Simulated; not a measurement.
# ZnPtC6N6, a composed functional: a self-consistent calculation at fixed positions

Program: an electronic-structure code (development build), plane waves with its own PAW datasets. The cell is strained, with displaced atoms. It was generated, and needn't be a real material.

## Input

Lengths are in Å, energies in eV and positions fractional. Keys for the starting density, mixing and convergence are left out.

```yaml
crystal:
  lattice:
    - [-0.09719223, 5.45350863, 5.40664502]
    - [5.33859494, -0.02662906, 5.33608185]
    - [5.31321752, 5.35756804, -0.00125164]
  atoms:
    - { symbol: Zn, position: [0.49971604, 0.5063378, 0.52310658] }
    - { symbol: Pt, position: [0.98402031, 0.98139061, 0.00895998] }
    - { symbol: C, position: [0.18464308, 0.18900526, 0.83405731] }
    - { symbol: C, position: [0.7947601, 0.82033443, 0.18796234] }
    - { symbol: C, position: [0.81006518, 0.17902067, 0.1900685] }
    - { symbol: C, position: [0.1984776, 0.79762611, 0.80463022] }
    - { symbol: C, position: [0.19549546, 0.80341552, 0.20599111] }
    - { symbol: C, position: [0.81786382, 0.18587361, 0.80246681] }
    - { symbol: "N", position: [0.2950809, 0.30009173, 0.68935338] }
    - { symbol: "N", position: [0.69625934, 0.7050687, 0.28478979] }
    - { symbol: "N", position: [0.70057471, 0.27601162, 0.31251149] }
    - { symbol: "N", position: [0.30899461, 0.70179191, 0.6867048] }
    - { symbol: "N", position: [0.28798922, 0.69551898, 0.3096511] }
    - { symbol: "N", position: [0.71358339, 0.29036442, 0.69034509] }
kpoints:
  mp_grid: { grid: [3, 3, 3], shift: [0.0, 0.0, 0.5] }
magnetization:
  spin_polarized: false
scf:
  occupations: { method: fermi_dirac }
  lower_state_search: "off"
hamiltonian:
  pseudopotentials: { kind: paw }
  xc:
    exchange: { pbe: { weight: 1.0, kappa: 0.615, mu: 0.1161 } }
    correlation: lyp
basis:
  ecutwfc: 420
```

## Result

- Free energy: -19338.3547 eV per cell, -1381.3111 eV per atom (its zero depends on the PAW datasets)
- Energy extrapolated to zero smearing: -19338.3547 eV per cell
- Valence electrons: 84
- k-points at the start of the run: 14
- Spin: not polarised

Electrons near each atom are the smooth valence density's integral over a sphere (radii in Å: Zn 1.40, Pt 1.40, C 1.06, N 1.02). The spheres may overlap, only waves up to 11 Å⁻¹ are summed, and the values aren't ionic charges.

| Atom | Electrons |
|---|---|
| Zn 1 | 11.41 |
| Pt 2 | 17.53 |
| C 3 | 4.32 |
| C 4 | 4.82 |
| C 5 | 4.55 |
| C 6 | 4.61 |
| C 7 | 4.93 |
| C 8 | 4.58 |
| N 9 | 5.13 |
| N 10 | 5.32 |
| N 11 | 5.19 |
| N 12 | 5.36 |
| N 13 | 5.53 |
| N 14 | 5.26 |

Long-wave Fourier components of the smooth valence density, as its integral over the cell times exp(-iG·r), in electrons:

| h k l | d, Å | Re | Im |
|---|---|---|---|
| 1 0 0 | 6.323 | 4.13 | 1.54 |
| 0 1 0 | 6.214 | 5.01 | 2.23 |
| 0 0 1 | 6.176 | 2.86 | 0.12 |
| 1 1 1 | 6.173 | 3.40 | 3.89 |
| 1 0 1 | 5.418 | 43.7 | 0.20 |
| 0 1 1 | 5.373 | 43.8 | -1.53 |
| 1 1 0 | 5.371 | 43.6 | 3.55 |
| 1 -1 0 | 3.859 | 14.1 | 2.74 |
| 2 1 1 | 3.839 | 13.3 | 1.13 |
| 1 0 -1 | 3.824 | 15.0 | 3.48 |
| 0 1 -1 | 3.791 | 14.6 | 3.96 |
| 1 2 1 | 3.774 | 13.4 | 0.56 |
| 1 1 2 | 3.773 | 14.0 | -1.40 |
| 2 0 1 | 3.298 | 2.43 | 3.22 |

This state isn't known to be the ground state.
